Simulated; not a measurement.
# Si4Ir4Ca3, PBE: a self-consistent calculation at fixed positions

Program: an electronic-structure code (development build), plane waves with its own PAW datasets. The cell is strained, with displaced atoms. It was generated, and needn't be a real material.

## Input

Lengths are in Å, energies in eV and positions fractional. Keys for the starting density, mixing and convergence are left out.

```yaml
crystal:
  lattice:
    - [-3.715815, 3.553119, 3.6509]
    - [3.679825, -3.64102, 3.70281]
    - [3.890612, 3.815816, -3.7388]
  atoms:
    - { symbol: Si, position: [0.636974, 0.694483, 0.657971] }
    - { symbol: Si, position: [0.351772, 0.000883, 0.977864] }
    - { symbol: Si, position: [0.985073, 0.9861, 0.358481] }
    - { symbol: Si, position: [0.019641, 0.39434, 0.009596] }
    - { symbol: Ir, position: [0.278979, 0.266429, 0.276686] }
    - { symbol: Ir, position: [0.718472, 0.983956, 0.010219] }
    - { symbol: Ir, position: [0.009143, 0.03106, 0.742791] }
    - { symbol: Ir, position: [0.977957, 0.692202, 0.988416] }
    - { symbol: Ca, position: [0.017098, 0.518067, 0.513917] }
    - { symbol: Ca, position: [0.472408, 0.012031, 0.494619] }
    - { symbol: Ca, position: [0.503475, 0.52435, 0.022064] }
kpoints:
  mp_grid: { grid: [4, 4, 4], shift: [0.0, 0.5, 0.0] }
magnetization:
  spin_polarized: false
scf:
  occupations: { method: fermi_dirac }
  lower_state_search: "off"
hamiltonian:
  pseudopotentials: { kind: paw }
  xc: pbe
basis:
  ecutwfc: 420
```

## Result

- Free energy: -55742.4848 eV per cell, -5067.4986 eV per atom (its zero depends on the PAW datasets)
- Energy extrapolated to zero smearing: -55742.4154 eV per cell
- Valence electrons: 114
- k-points at the start of the run: 32
- Spin: not polarised

Electrons near each atom are the smooth valence density's integral over a sphere (radii in Å: Si 1.40, Ir 1.40, Ca 1.40). The spheres may overlap, only waves up to 11 Å⁻¹ are summed, and the values aren't ionic charges.

| Atom | Electrons |
|---|---|
| Si 1 | 3.99 |
| Si 2 | 3.96 |
| Si 3 | 3.85 |
| Si 4 | 4.32 |
| Ir 5 | 16.13 |
| Ir 6 | 16.40 |
| Ir 7 | 16.33 |
| Ir 8 | 16.38 |
| Ca 9 | 8.47 |
| Ca 10 | 8.57 |
| Ca 11 | 8.61 |

Long-wave Fourier components of the smooth valence density, as its integral over the cell times exp(-iG·r), in electrons:

| h k l | d, Å | Re | Im |
|---|---|---|---|
| 0 0 1 | 5.403 | 19.7 | 0.02 |
| 1 0 -1 | 5.295 | 16.9 | 0.83 |
| 0 1 -1 | 5.264 | 14.1 | 3.08 |
| 0 1 0 | 5.249 | 16.0 | 0.39 |
| 1 -1 0 | 5.157 | 17.5 | 0.82 |
| 1 0 0 | 5.142 | 16.7 | -1.12 |
| 1 -1 -1 | 3.782 | 9.75 | 3.78 |
| 1 -1 1 | 3.681 | 7.45 | 0.98 |
| 1 1 -1 | 3.676 | 0.55 | -1.49 |
| 1 0 -2 | 3.131 | -11.0 | 16.9 |
| 0 1 -2 | 3.095 | -11.1 | 20.3 |
| 0 1 1 | 3.086 | -9.41 | 21.0 |
| 1 1 -2 | 3.073 | -13.9 | 20.8 |
| 1 0 1 | 3.036 | -6.98 | 25.7 |

This state isn't known to be the ground state.
